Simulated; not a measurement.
# BrCdF3, a composed functional: a self-consistent calculation at fixed positions

Program: an electronic-structure code (development build), plane waves with its own PAW datasets. The cell is a known structure type with other elements put in, at an estimated volume. It was generated, and needn't be a real material.

## Input

Lengths are in Å, energies in eV and positions fractional. Keys for the starting density, mixing and convergence are left out.

```yaml
crystal:
  lattice:
    - [4.265148, 0.0, 0.0]
    - [0.0, 4.265148, 0.0]
    - [0.0, 0.0, 4.265148]
  atoms:
    - { symbol: Br, position: [0.0, 0.0, 0.0] }
    - { symbol: Cd, position: [0.5, 0.5, 0.5] }
    - { symbol: F, position: [0.0, 0.5, 0.5] }
    - { symbol: F, position: [0.5, 0.0, 0.5] }
    - { symbol: F, position: [0.5, 0.5, 0.0] }
kpoints:
  mp_grid: { grid: [4, 4, 4], shift: [0.5, 0.5, 0.5] }
magnetization:
  spin_polarized: false
scf:
  occupations: { method: fermi_dirac, width: 0.0112 }
  lower_state_search: "off"
hamiltonian:
  pseudopotentials: { kind: paw }
  xc:
    exchange: { pbe: { weight: 1.0, kappa: 0.961, mu: 0.1384 } }
    correlation: pbe
basis:
  ecutwfc: 420
```

## Result

- Free energy: -13327.0479 eV per cell, -2665.4096 eV per atom (its zero depends on the PAW datasets)
- Energy extrapolated to zero smearing: -13327.0419 eV per cell
- Valence electrons: 48
- k-points at the start of the run: 4
- Spin: not polarised

Electrons near each atom are the smooth valence density's integral over a sphere (radii in Å: Br 1.40, Cd 1.40, F 0.96). The spheres may overlap, only waves up to 11 Å⁻¹ are summed, and the values aren't ionic charges.

| Atom | Electrons |
|---|---|
| Br 1 | 5.58 |
| Cd 2 | 18.89 |
| F 3 | 6.64 |
| F 4 | 6.64 |
| F 5 | 6.64 |

Long-wave Fourier components of the smooth valence density, as its integral over the cell times exp(-iG·r), in electrons:

| h k l | d, Å | Re | Im |
|---|---|---|---|
| 0 0 1 | 4.265 | -17.9 | 0.00 |
| 0 1 0 | 4.265 | -17.9 | 0.00 |
| 1 0 0 | 4.265 | -17.9 | 0.00 |
| 0 1 1 | 3.016 | 10.7 | 0.00 |
| 0 1 -1 | 3.016 | 10.7 | 0.00 |
| 1 0 1 | 3.016 | 10.7 | 0.00 |
| 1 0 -1 | 3.016 | 10.7 | 0.00 |
| 1 1 0 | 3.016 | 10.7 | 0.00 |
| 1 -1 0 | 3.016 | 10.7 | 0.00 |
| 1 1 1 | 2.462 | 4.49 | 0.00 |
| 1 1 -1 | 2.462 | 4.49 | 0.00 |
| 1 -1 1 | 2.462 | 4.49 | 0.00 |
| 1 -1 -1 | 2.462 | 4.49 | 0.00 |
| 0 0 2 | 2.133 | 23.8 | 0.00 |

This state isn't known to be the ground state.
